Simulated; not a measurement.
# Hf2Ni4In2, PBE: a self-consistent calculation at fixed positions

Program: an electronic-structure code (development build), plane waves with its own PAW datasets. The cell is a slab in vacuum. It was generated, and needn't be a real material.

## Input

Lengths are in Å, energies in eV and positions fractional. Keys for the starting density, mixing and convergence are left out.

```yaml
crystal:
  lattice:
    - [6.333114, 0.0, 0.0]
    - [0.001176, 4.409007, 0.0]
    - [0.0, 0.0, 19.2576509]
  atoms:
    - { symbol: Hf, position: [0.756487, 0.251431, 0.44175856] }
    - { symbol: Hf, position: [0.260481, 0.753226, 0.55640227] }
    - { symbol: Ni, position: [0.502135, 0.750829, 0.44379312], spin: 2.0 }
    - { symbol: Ni, position: [0.003827, 0.256248, 0.55861699], spin: 2.0 }
    - { symbol: Ni, position: [0.005896, 0.752862, 0.44166355], spin: 2.0 }
    - { symbol: Ni, position: [0.495355, 0.261516, 0.55840457], spin: 2.0 }
    - { symbol: In, position: [0.250958, 0.251493, 0.44138302] }
    - { symbol: In, position: [0.762672, 0.757504, 0.55471815] }
kpoints:
  mp_grid: { grid: [3, 4, 1], shift: [0.0, 0.0, 0.0] }
magnetization:
  spin_polarized: true
scf:
  occupations: { method: fermi_dirac }
hamiltonian:
  pseudopotentials: { kind: paw }
  xc: pbe
efield:
  axis: 3
  dipole_correction: true
basis:
  ecutwfc: 420
```

## Result

- Free energy: -65995.0218 eV per cell, -8249.3777 eV per atom (its zero depends on the PAW datasets)
- Energy extrapolated to zero smearing: -65994.8998 eV per cell
- Valence electrons: 150
- k-points at the start of the run: 7
- Spin: collinear, with every site's spin moment under 0.01 μB

Electrons near each atom are the smooth valence density's integral over a sphere (radii in Å: Hf 1.40, Ni 1.38, In 1.40). The spheres may overlap, only waves up to 11 Å⁻¹ are summed, and the values aren't ionic charges.

| Atom | Electrons |
|---|---|
| Hf 1 | 23.85 |
| Hf 2 | 23.90 |
| Ni 3 | 17.59 |
| Ni 4 | 17.55 |
| Ni 5 | 17.59 |
| Ni 6 | 17.55 |
| In 7 | 11.59 |
| In 8 | 11.60 |

Long-wave Fourier components of the smooth valence density, as its integral over the cell times exp(-iG·r), in electrons:

| h k l | d, Å | Re | Im |
|---|---|---|---|
| 0 0 1 | 19.258 | -139 | -0.31 |
| 0 0 2 | 9.629 | 108 | 0.47 |
| 0 0 3 | 6.419 | -64.1 | -0.42 |
| 1 0 0 | 6.333 | 0.24 | -1.31 |
| 1 0 1 | 6.016 | 8.41 | 0.48 |
| 1 0 -1 | 6.016 | -8.68 | 1.94 |
| 1 0 2 | 5.291 | -15.9 | 0.34 |
| 1 0 -2 | 5.291 | 15.6 | -2.21 |
| 0 0 4 | 4.814 | 16.4 | 0.16 |
| 1 0 3 | 4.508 | 20.9 | -0.98 |
| 1 0 -3 | 4.508 | -19.9 | 2.07 |
| 0 1 0 | 4.409 | -0.78 | 0.05 |
| 0 1 1 | 4.298 | 1.69 | -0.66 |
| 0 1 -1 | 4.298 | -0.24 | 0.06 |

This state isn't known to be the ground state.
